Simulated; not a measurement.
# CaPt5, BLYP: a self-consistent calculation at fixed positions

Program: an electronic-structure code (development build), plane waves with its own PAW datasets. The cell is a known structure type with other elements put in, at an estimated volume. It was generated, and needn't be a real material.

## Input

Lengths are in Å, energies in eV and positions fractional. Keys for the starting density, mixing and convergence are left out.

```yaml
crystal:
  lattice:
    - [2.604546, 4.511204, 0.0]
    - [-2.604546, 4.511204, 0.0]
    - [0.0, 0.0, 4.274958]
  atoms:
    - { symbol: Ca, position: [0.0, 0.0, 0.0] }
    - { symbol: Pt, position: [0.5, 0.5, 0.5] }
    - { symbol: Pt, position: [0.5, 0.0, 0.5] }
    - { symbol: Pt, position: [0.0, 0.5, 0.5] }
    - { symbol: Pt, position: [0.3333, 0.3334, 0.0] }
    - { symbol: Pt, position: [0.6666, 0.6667, 0.0] }
kpoints:
  mp_grid: { grid: [4, 4, 4], shift: [0.0, 0.0, 0.5] }
magnetization:
  spin_polarized: false
scf:
  occupations: { method: fermi_dirac }
  lower_state_search: "off"
hamiltonian:
  pseudopotentials: { kind: paw }
  xc: blyp
basis:
  ecutwfc: 420
```

## Result

- Free energy: -64570.3858 eV per cell, -10761.7310 eV per atom (its zero depends on the PAW datasets)
- Energy extrapolated to zero smearing: -64570.3372 eV per cell
- Valence electrons: 100
- k-points at the start of the run: 14
- Spin: not polarised

Electrons near each atom are the smooth valence density's integral over a sphere (radii in Å: Ca 1.40, Pt 1.40). The spheres may overlap, only waves up to 11 Å⁻¹ are summed, and the values aren't ionic charges.

| Atom | Electrons |
|---|---|
| Ca 1 | 8.54 |
| Pt 2 | 17.38 |
| Pt 3 | 17.38 |
| Pt 4 | 17.38 |
| Pt 5 | 17.31 |
| Pt 6 | 17.31 |

Long-wave Fourier components of the smooth valence density, as its integral over the cell times exp(-iG·r), in electrons:

| h k l | d, Å | Re | Im |
|---|---|---|---|
| 0 1 0 | 4.511 | -21.0 | 0.00 |
| 1 0 0 | 4.511 | -21.0 | 0.00 |
| 1 1 0 | 4.511 | -21.0 | 0.00 |
| 0 0 1 | 4.275 | -6.57 | 0.00 |
| 0 1 1 | 3.103 | 5.73 | 0.00 |
| 0 1 -1 | 3.103 | 5.73 | 0.00 |
| 1 0 1 | 3.103 | 5.73 | 0.00 |
| 1 0 -1 | 3.103 | 5.73 | 0.00 |
| 1 1 1 | 3.103 | 5.73 | 0.00 |
| 1 1 -1 | 3.103 | 5.73 | 0.00 |
| 1 -1 0 | 2.604 | 14.0 | 0.01 |
| 1 2 0 | 2.604 | 14.0 | -0.01 |
| 2 1 0 | 2.604 | 14.0 | 0.01 |
| 0 2 0 | 2.256 | 19.6 | 0.00 |

This state isn't known to be the ground state.
